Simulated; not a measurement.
# Pb2O6Se2, PBE: a self-consistent calculation at fixed positions

Program: an electronic-structure code (development build), plane waves with its own PAW datasets. The cell is a crystal's, with a point defect. It was generated, and needn't be a real material.

## Input

Lengths are in Å, energies in eV and positions fractional. Keys for the starting density, mixing and convergence are left out.

```yaml
crystal:
  lattice:
    - [4.601894, 0.063165, 0.000398]
    - [0.076649, 5.605414, 0.046469]
    - [-1.913011, 0.02733, 6.427958]
  atoms:
    - { symbol: Pb, position: [0.606145, 0.246926, 0.28303] }
    - { symbol: Pb, position: [0.299866, 0.758504, 0.67912] }
    - { symbol: O, position: [0.073828, 0.759762, 0.13371] }
    - { symbol: Se, position: [0.915417, 0.239238, 0.854813] }
    - { symbol: O, position: [0.69087, 0.753196, 0.136588] }
    - { symbol: Se, position: [0.328367, 0.227609, 0.878606] }
    - { symbol: O, position: [0.204981, 0.487045, 0.354744] }
    - { symbol: O, position: [0.787161, 0.027184, 0.653812] }
    - { symbol: O, position: [0.797451, 0.52229, 0.633161] }
    - { symbol: O, position: [0.210071, 0.974164, 0.336399] }
kpoints:
  mp_grid: { grid: [4, 3, 3], shift: [0.5, 0.5, 0.5] }
magnetization:
  spin_polarized: false
scf:
  occupations: { method: fermi_dirac }
  lower_state_search: "off"
hamiltonian:
  pseudopotentials: { kind: paw }
  xc: pbe
basis:
  ecutwfc: 420
```

## Result

- Free energy: -38136.8274 eV per cell, -3813.6827 eV per atom (its zero depends on the PAW datasets)
- Energy extrapolated to zero smearing: -38136.7192 eV per cell
- Valence electrons: 96
- k-points at the start of the run: 18
- Spin: not polarised

Electrons near each atom are the smooth valence density's integral over a sphere (radii in Å: Pb 1.40, O 0.95, Se 1.40). The spheres may overlap, only waves up to 11 Å⁻¹ are summed, and the values aren't ionic charges.

| Atom | Electrons |
|---|---|
| Pb 1 | 11.82 |
| Pb 2 | 11.77 |
| O 3 | 5.17 |
| Se 4 | 16.19 |
| O 5 | 5.27 |
| Se 6 | 15.96 |
| O 7 | 5.32 |
| O 8 | 5.62 |
| O 9 | 5.43 |
| O 10 | 5.34 |

Long-wave Fourier components of the smooth valence density, as its integral over the cell times exp(-iG·r), in electrons:

| h k l | d, Å | Re | Im |
|---|---|---|---|
| 0 0 1 | 6.428 | 5.65 | 11.6 |
| 0 1 0 | 5.603 | 4.01 | -16.6 |
| 1 0 0 | 4.409 | 2.11 | -5.60 |
| 0 1 1 | 4.259 | 11.5 | -10.7 |
| 1 0 -1 | 4.245 | 0.61 | -7.74 |
| 0 1 -1 | 4.189 | -5.60 | -14.6 |
| 1 1 0 | 3.518 | 6.39 | 0.60 |
| 1 1 -1 | 3.415 | -24.5 | -2.55 |
| 1 -1 0 | 3.414 | -7.44 | -3.21 |
| 1 -1 -1 | 3.353 | 24.4 | 1.57 |
| 1 0 1 | 3.231 | 4.64 | 5.40 |
| 0 0 2 | 3.214 | -21.1 | 9.97 |
| 1 0 -2 | 3.043 | -12.5 | -1.86 |
| 1 1 1 | 2.837 | 4.72 | -0.58 |

This state isn't known to be the ground state.
